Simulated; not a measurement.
# Rb4Br4, a composed functional: a self-consistent calculation at fixed positions

Program: an electronic-structure code (development build), plane waves with its own PAW datasets. The cell is strained, with displaced atoms. It was generated, and needn't be a real material.

## Input

Lengths are in Å, energies in eV and positions fractional. Keys for the starting density, mixing and convergence are left out.

```yaml
crystal:
  lattice:
    - [-3.274351, 3.26515, 7.000389]
    - [2.945899, -3.089108, 6.748143]
    - [3.524099, 3.591104, -0.038103]
  atoms:
    - { symbol: Rb, position: [0.005785, 0.028971, 0.034834] }
    - { symbol: Rb, position: [0.999986, 0.479139, 0.549068] }
    - { symbol: Rb, position: [0.486143, 0.991962, 0.430559] }
    - { symbol: Rb, position: [0.47038, 0.522371, 0.984464] }
    - { symbol: Br, position: [0.237248, 0.252722, 0.054026] }
    - { symbol: Br, position: [0.303558, 0.728799, 0.501456] }
    - { symbol: Br, position: [0.754487, 0.233649, 0.516202] }
    - { symbol: Br, position: [0.775604, 0.745571, 0.002372] }
kpoints:
  mp_grid: { grid: [3, 3, 4], shift: [0.0, 0.5, 0.0] }
magnetization:
  spin_polarized: false
scf:
  occupations: { method: fermi_dirac, width: 0.0731 }
  lower_state_search: "off"
hamiltonian:
  pseudopotentials: { kind: paw }
  xc:
    exchange: { pbe: { weight: 1.0, kappa: 1.024, mu: 0.1373 } }
    correlation: pbe
basis:
  ecutwfc: 420
```

## Result

- Free energy: -23847.6850 eV per cell, -2980.9606 eV per atom (its zero depends on the PAW datasets)
- Energy extrapolated to zero smearing: -23847.6850 eV per cell
- Valence electrons: 64
- k-points at the start of the run: 19
- Spin: not polarised

Electrons near each atom are the smooth valence density's integral over a sphere (radii in Å: Rb 1.40, Br 1.40). The spheres may overlap, only waves up to 11 Å⁻¹ are summed, and the values aren't ionic charges.

| Atom | Electrons |
|---|---|
| Rb 1 | 7.48 |
| Rb 2 | 7.48 |
| Rb 3 | 7.50 |
| Rb 4 | 7.50 |
| Br 5 | 6.15 |
| Br 6 | 6.15 |
| Br 7 | 6.11 |
| Br 8 | 6.11 |

Long-wave Fourier components of the smooth valence density, as its integral over the cell times exp(-iG·r), in electrons:

| h k l | d, Å | Re | Im |
|---|---|---|---|
| 1 0 0 | 7.650 | -0.23 | -2.01 |
| 0 1 0 | 7.278 | -0.46 | -0.92 |
| 1 1 0 | 6.866 | -0.13 | -3.62 |
| 0 0 1 | 5.030 | 0.43 | -2.83 |
| 1 -1 0 | 4.440 | 0.14 | 5.78 |
| 1 0 1 | 4.220 | 0.12 | 1.42 |
| 0 1 -1 | 4.188 | 1.02 | 6.38 |
| 1 0 -1 | 4.186 | 4.26 | -3.07 |
| 2 1 0 | 4.162 | -4.71 | -1.45 |
| 1 1 -1 | 4.089 | 4.46 | -0.70 |
| 0 1 1 | 4.089 | -0.97 | -5.32 |
| 1 1 1 | 4.027 | 3.49 | 3.42 |
| 1 2 0 | 3.981 | -0.10 | -1.15 |
| 2 0 0 | 3.825 | 5.60 | 6.02 |

This state isn't known to be the ground state.
